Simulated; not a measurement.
# TlTi, a composed functional: a self-consistent calculation at fixed positions

Program: an electronic-structure code (development build), plane waves with its own PAW datasets. The cell is a known structure type with other elements put in, at an estimated volume. It was generated, and needn't be a real material.

## Input

Lengths are in Å, energies in eV and positions fractional. Keys for the starting density, mixing and convergence are left out.

```yaml
crystal:
  lattice:
    - [1.756186, 3.0418, 0.0]
    - [-1.756186, 3.0418, 0.0]
    - [0.0, 0.0, 3.446619]
  atoms:
    - { symbol: Tl, position: [0.0, 0.0, 0.0] }
    - { symbol: Ti, position: [0.3333, 0.3334, 0.5], spin: 1.0 }
kpoints:
  mp_grid: { grid: [6, 6, 5], shift: [0, 0, 0] }
magnetization:
  spin_polarized: true
scf:
  occupations: { method: cold, width: 0.2571 }
hamiltonian:
  pseudopotentials: { kind: paw }
  xc:
    exchange: hjs_pbesol
    correlation: pbesol
    exx: { coeff: 0.298, omega: 0.274 }
basis:
  ecutwfc: 420
```

## Result

- Free energy: -13825.7553 eV per cell, -6912.8776 eV per atom (its zero depends on the PAW datasets)
- Energy extrapolated to zero smearing: -13825.7564 eV per cell
- Valence electrons: 25
- k-points at the start of the run: 39
- Spin: collinear
- Total spin moment of the cell: about 2.4 μB

Electrons near each atom are the smooth valence density's integral over a sphere (radii in Å: Tl 1.40, Ti 1.40). The spheres may overlap, only waves up to 11 Å⁻¹ are summed, and the values aren't ionic charges. The spin moments are the program's own, from other spheres that don't overlap.

| Atom | Electrons | Spin moment, μB |
|---|---|---|
| Tl 1 | 11.77 | 0.14 |
| Ti 2 | 11.07 | 1.47 |

Long-wave Fourier components of the smooth valence density, as its integral over the cell times exp(-iG·r), in electrons:

| h k l | d, Å | Re | Im |
|---|---|---|---|
| 0 0 1 | 3.447 | -0.11 | 0.00 |
| 0 1 0 | 3.042 | 3.32 | -6.37 |
| 1 1 0 | 3.042 | 3.32 | 6.38 |
| 1 0 0 | 3.042 | 3.32 | -6.38 |
| 0 1 1 | 2.281 | 7.54 | 4.87 |
| 0 1 -1 | 2.281 | 7.54 | 4.87 |
| 1 1 1 | 2.281 | 7.53 | -4.87 |
| 1 1 -1 | 2.281 | 7.53 | -4.87 |
| 1 0 1 | 2.281 | 7.53 | 4.87 |
| 1 0 -1 | 2.281 | 7.53 | 4.87 |
| 1 2 0 | 1.756 | 6.95 | 0.00 |
| 1 -1 0 | 1.756 | 6.95 | 0.00 |
| 2 1 0 | 1.756 | 6.95 | 0.00 |
| 0 0 2 | 1.723 | 6.56 | 0.00 |

This state isn't known to be the ground state.
